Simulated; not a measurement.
# Be2Si, RPBE with spin-orbit coupling: a self-consistent calculation at fixed positions

Program: an electronic-structure code (development build), plane waves with its own PAW datasets. The cell is a known structure type with other elements put in, at an estimated volume, with no exact symmetry. It was generated, and needn't be a real material.

## Input

Lengths are in Å, energies in eV and positions fractional. Keys for the starting density, mixing and convergence are left out.

```yaml
crystal:
  lattice:
    - [-0.01344937, 2.71883227, 2.70825899]
    - [2.66732848, -0.01673104, 2.71154066]
    - [2.64654254, 2.70132901, 0.00405489]
  atoms:
    - { symbol: Be, position: [0.25291, 0.24629, 0.251638] }
    - { symbol: Be, position: [0.738899, 0.747514, 0.771083] }
    - { symbol: Si, position: [0.004696, 2.3e-05, 0.00317] }
kpoints:
  mp_grid: { grid: [6, 6, 6], shift: [0.0, 0.0, 0.5] }
magnetization:
  noncollinear: true
  spin_orbit: true
scf:
  occupations: { method: fermi_dirac }
hamiltonian:
  pseudopotentials: { kind: paw_fr }
  xc: rpbe
basis:
  ecutwfc: 420
```

## Result

- Free energy: -825.5409 eV per cell, -275.1803 eV per atom (its zero depends on the PAW datasets)
- Energy extrapolated to zero smearing: -825.5319 eV per cell
- Valence electrons: 8
- k-points at the start of the run: 108
- Spin: spinor wavefunctions, with every site's spin moment under 0.01 μB

Electrons near each atom are the smooth valence density's integral over a sphere (radii in Å: Be 1.31, Si 1.40). The spheres may overlap, only waves up to 11 Å⁻¹ are summed, and the values aren't ionic charges.

| Atom | Electrons |
|---|---|
| Be 1 | 1.90 |
| Be 2 | 1.90 |
| Si 3 | 3.64 |

Long-wave Fourier components of the smooth valence density, as its integral over the cell times exp(-iG·r), in electrons:

| h k l | d, Å | Re | Im |
|---|---|---|---|
| 0 1 0 | 3.129 | 1.25 | 0.00 |
| 1 0 0 | 3.124 | 1.18 | -0.05 |
| 1 1 1 | 3.103 | 1.18 | -0.06 |
| 0 0 1 | 3.097 | 1.28 | -0.02 |
| 1 0 1 | 2.718 | 0.02 | -0.01 |
| 1 1 0 | 2.708 | 0.03 | -0.07 |
| 0 1 1 | 2.663 | 0.03 | 0.03 |
| 2 1 1 | 1.919 | -0.09 | 0.01 |
| 0 1 -1 | 1.918 | -0.06 | 0.00 |
| 1 -1 0 | 1.915 | -0.09 | 0.00 |
| 1 2 1 | 1.901 | -0.10 | 0.01 |
| 1 0 -1 | 1.896 | -0.10 | 0.00 |
| 1 1 2 | 1.891 | -0.10 | 0.01 |
| 1 -1 1 | 1.642 | -0.24 | 0.01 |

This state isn't known to be the ground state.
